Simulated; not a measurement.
# Ni2Cr2O8, PBEsol: a self-consistent calculation at fixed positions

Program: an electronic-structure code (development build), plane waves with its own PAW datasets. The cell matches entry 1008105 of the Crystallography Open Database, at 0.996 times its volume per atom.

## Input

Lengths are in Å, energies in eV and positions fractional. Keys for the starting density, mixing and convergence are left out.

```yaml
crystal:
  lattice:
    - [2.73850638, 4.10476339, 0.0]
    - [2.73850638, -4.10476339, 0.0]
    - [0.0, 0.0, -6.1191935]
  atoms:
    - { symbol: Ni, position: [0.0, 0.0, 0.0] }
    - { symbol: Ni, position: [0.0, 0.0, 0.5] }
    - { symbol: Cr, position: [0.35, 0.65, 0.75] }
    - { symbol: Cr, position: [0.65, 0.35, 0.25] }
    - { symbol: O, position: [0.239, 0.761, 0.964] }
    - { symbol: O, position: [0.761, 0.239, 0.464] }
    - { symbol: O, position: [0.761, 0.239, 0.036] }
    - { symbol: O, position: [0.239, 0.761, 0.536] }
    - { symbol: O, position: [0.737, 0.799, 0.75] }
    - { symbol: O, position: [0.263, 0.201, 0.25] }
    - { symbol: O, position: [0.799, 0.737, 0.25] }
    - { symbol: O, position: [0.201, 0.263, 0.75] }
kpoints:
  mp_grid: { grid: [4, 4, 3], shift: [0.5, 0.5, 0.0] }
magnetization:
  spin_polarized: false
scf:
  occupations: { method: fermi_dirac }
  lower_state_search: "off"
hamiltonian:
  pseudopotentials: { kind: paw }
  xc: pbesol
basis:
  ecutwfc: 420
```

## Result

- Free energy: -22791.3495 eV per cell, -1899.2791 eV per atom (its zero depends on the PAW datasets)
- Energy extrapolated to zero smearing: -22791.2010 eV per cell
- Valence electrons: 112
- k-points at the start of the run: 12
- Spin: not polarised

Electrons near each atom are the smooth valence density's integral over a sphere (radii in Å: Ni 1.38, Cr 1.40, O 0.95). The spheres may overlap, only waves up to 11 Å⁻¹ are summed, and the values aren't ionic charges.

| Atom | Electrons |
|---|---|
| Ni 1 | 18.03 |
| Ni 2 | 18.03 |
| Cr 3 | 16.50 |
| Cr 4 | 16.50 |
| O 5 | 5.71 |
| O 6 | 5.71 |
| O 7 | 5.71 |
| O 8 | 5.71 |
| O 9 | 5.65 |
| O 10 | 5.65 |
| O 11 | 5.65 |
| O 12 | 5.65 |

Long-wave Fourier components of the smooth valence density, as its integral over the cell times exp(-iG·r), in electrons:

| h k l | d, Å | Re | Im |
|---|---|---|---|
| 0 1 0 | 4.556 | 21.6 | 0.00 |
| 1 0 0 | 4.556 | 21.6 | 0.00 |
| 1 -1 0 | 4.105 | 22.1 | 0.00 |
| 0 1 1 | 3.654 | -20.5 | 0.00 |
| 0 1 -1 | 3.654 | 20.5 | 0.00 |
| 1 0 1 | 3.654 | 20.5 | 0.00 |
| 1 0 -1 | 3.654 | -20.5 | 0.00 |
| 1 -1 1 | 3.409 | -25.4 | 0.00 |
| 1 -1 -1 | 3.409 | 25.4 | 0.00 |
| 0 0 2 | 3.060 | 6.49 | 0.00 |
| 1 1 0 | 2.739 | 43.2 | 0.00 |
| 0 1 2 | 2.540 | 33.6 | 0.00 |
| 0 1 -2 | 2.540 | 33.6 | 0.00 |
| 1 0 2 | 2.540 | 33.6 | 0.00 |

This state isn't known to be the ground state.
